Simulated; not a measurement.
# SiCl6Ce2, a composed functional: a self-consistent calculation at fixed positions

Program: an electronic-structure code (development build), plane waves with its own PAW datasets. The cell is a slab in vacuum. It was generated, and needn't be a real material.

## Input

Lengths are in Å, energies in eV and positions fractional. Keys for the starting density, mixing and convergence are left out.

```yaml
crystal:
  lattice:
    - [6.881043, 0.0, 0.0]
    - [3.404743, -5.820679, 0.0]
    - [0.0, 0.0, 19.74904317]
  atoms:
    - { symbol: Si, position: [0.18446, 0.140771, 0.50420528] }
    - { symbol: Cl, position: [0.326282, 0.305825, 0.43920513] }
    - { symbol: Cl, position: [0.50795, 0.984619, 0.56587632] }
    - { symbol: Cl, position: [0.022915, 0.988526, 0.56851183] }
    - { symbol: Cl, position: [0.862652, 0.299183, 0.4374292] }
    - { symbol: Cl, position: [0.00019, 0.47572, 0.56868043] }
    - { symbol: Cl, position: [0.321928, 0.84193, 0.4383342] }
    - { symbol: Ce, position: [0.50718, 0.45796, 0.5695994] }
    - { symbol: Ce, position: [0.84588, 0.82553, 0.4304006] }
kpoints:
  mp_grid: { grid: [3, 3, 1], shift: [0.5, 0.5, 0.0] }
magnetization:
  spin_polarized: false
scf:
  occupations: { method: fermi_dirac }
  lower_state_search: "off"
hamiltonian:
  pseudopotentials: { kind: paw }
  xc: { exchange: slater, correlation: lda }
efield:
  axis: 3
  dipole_correction: true
  amplitude: 0.041
basis:
  ecutwfc: 420
```

## Result

- Free energy: -19674.8031 eV per cell, -2186.0892 eV per atom (its zero depends on the PAW datasets)
- Energy extrapolated to zero smearing: -19674.2475 eV per cell
- Valence electrons: 70
- k-points at the start of the run: 5
- Spin: not polarised

Electrons near each atom are the smooth valence density's integral over a sphere (radii in Å: Si 1.40, Cl 1.28, Ce 1.40). The spheres may overlap, only waves up to 11 Å⁻¹ are summed, and the values aren't ionic charges.

| Atom | Electrons |
|---|---|
| Si 1 | 3.95 |
| Cl 2 | 6.26 |
| Cl 3 | 6.23 |
| Cl 4 | 6.24 |
| Cl 5 | 6.22 |
| Cl 6 | 6.21 |
| Cl 7 | 6.27 |
| Ce 8 | 9.26 |
| Ce 9 | 9.26 |

Long-wave Fourier components of the smooth valence density, as its integral over the cell times exp(-iG·r), in electrons:

| h k l | d, Å | Re | Im |
|---|---|---|---|
| 0 0 1 | 19.749 | -63.0 | 0.81 |
| 0 0 2 | 9.874 | 44.5 | -1.22 |
| 0 0 3 | 6.583 | -20.5 | 0.98 |
| 1 0 0 | 5.939 | 1.75 | -1.45 |
| 1 1 0 | 5.908 | -0.51 | -0.05 |
| 0 1 0 | 5.821 | 2.58 | -2.75 |
| 1 0 1 | 5.688 | -0.67 | -0.92 |
| 1 0 -1 | 5.688 | -2.48 | 4.20 |
| 1 1 1 | 5.660 | 1.49 | 2.32 |
| 1 1 -1 | 5.660 | -0.34 | -1.64 |
| 0 1 1 | 5.583 | -0.67 | 0.29 |
| 0 1 -1 | 5.583 | -4.29 | 5.19 |
| 1 0 2 | 5.090 | -0.32 | 2.25 |
| 1 0 -2 | 5.090 | 2.53 | -6.42 |

This state isn't known to be the ground state.
